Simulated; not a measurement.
# B3N5HLiSr4, PBE: a self-consistent calculation at fixed positions

Program: an electronic-structure code (development build), plane waves with its own PAW datasets. The cell is a crystal's, with a point defect. It was generated, and needn't be a real material.

## Input

Lengths are in Å, energies in eV and positions fractional. Keys for the starting density, mixing and convergence are left out.

```yaml
crystal:
  lattice:
    - [-3.665562, 3.591097, 3.786598]
    - [3.579265, -3.625044, 3.734247]
    - [3.805888, 3.76537, -3.820544]
  atoms:
    - { symbol: B, position: [0.988624, 0.506872, 0.491803] }
    - { symbol: B, position: [0.498547, 0.999483, 0.521714] }
    - { symbol: B, position: [0.478958, 0.525286, 0.014087] }
    - { symbol: "N", position: [0.012062, 0.323428, 0.337938] }
    - { symbol: "N", position: [0.313204, 0.003927, 0.318075] }
    - { symbol: H, position: [0.012702, 0.682327, 0.667411] }
    - { symbol: "N", position: [0.688153, 0.01665, 0.666617] }
    - { symbol: "N", position: [0.331303, 0.321669, 0.994149] }
    - { symbol: "N", position: [0.651464, 0.654716, 0.968887] }
    - { symbol: Li, position: [0.019282, 0.029977, 0.009862] }
    - { symbol: Sr, position: [0.50299, 0.508114, 0.492909] }
    - { symbol: Sr, position: [0.487378, 0.000223, 0.016403] }
    - { symbol: Sr, position: [0.986434, 0.993526, 0.493475] }
    - { symbol: Sr, position: [0.994521, 0.500678, 0.994677] }
kpoints:
  mp_grid: { grid: [4, 4, 4], shift: [0.0, 0.0, 0.0] }
magnetization:
  spin_polarized: false
scf:
  occupations: { method: gaussian, width: 0.047 }
  lower_state_search: "off"
hamiltonian:
  pseudopotentials: { kind: paw }
  xc: pbe
basis:
  ecutwfc: 420
```

## Result

- Free energy: -16793.5203 eV per cell, -1199.5372 eV per atom (its zero depends on the PAW datasets)
- Energy extrapolated to zero smearing: -16793.5147 eV per cell
- Valence electrons: 78
- k-points at the start of the run: 36
- Spin: not polarised

Electrons near each atom are the smooth valence density's integral over a sphere (radii in Å: B 1.15, N 1.02, H 0.66, Li 1.40, Sr 1.40). The spheres may overlap, only waves up to 11 Å⁻¹ are summed, and the values aren't ionic charges.

| Atom | Electrons |
|---|---|
| B 1 | 3.69 |
| B 2 | 4.69 |
| B 3 | 4.65 |
| N 4 | 5.03 |
| N 5 | 4.96 |
| H 6 | 0.77 |
| N 7 | 5.30 |
| N 8 | 5.18 |
| N 9 | 5.06 |
| Li 10 | 2.73 |
| Sr 11 | 8.12 |
| Sr 12 | 8.13 |
| Sr 13 | 8.12 |
| Sr 14 | 8.11 |

Long-wave Fourier components of the smooth valence density, as its integral over the cell times exp(-iG·r), in electrons:

| h k l | d, Å | Re | Im |
|---|---|---|---|
| 1 0 -1 | 5.328 | 2.53 | 0.67 |
| 0 0 1 | 5.310 | 2.20 | -3.71 |
| 0 1 -1 | 5.279 | -2.87 | 0.69 |
| 1 0 0 | 5.235 | -2.79 | -0.66 |
| 0 1 0 | 5.208 | 2.30 | -3.53 |
| 1 -1 0 | 5.112 | 3.33 | 3.16 |
| 1 1 -1 | 3.760 | -7.60 | -2.15 |
| 1 -1 -1 | 3.690 | -2.30 | -3.29 |
| 1 -1 1 | 3.676 | -8.27 | -1.16 |
| 1 1 -2 | 3.102 | -10.3 | 1.49 |
| 1 0 -2 | 3.088 | -7.89 | -3.38 |
| 0 1 -2 | 3.074 | -8.65 | 5.67 |
| 2 0 -1 | 3.043 | -7.35 | 3.85 |
| 1 1 0 | 3.036 | -7.45 | -3.54 |

This state isn't known to be the ground state.
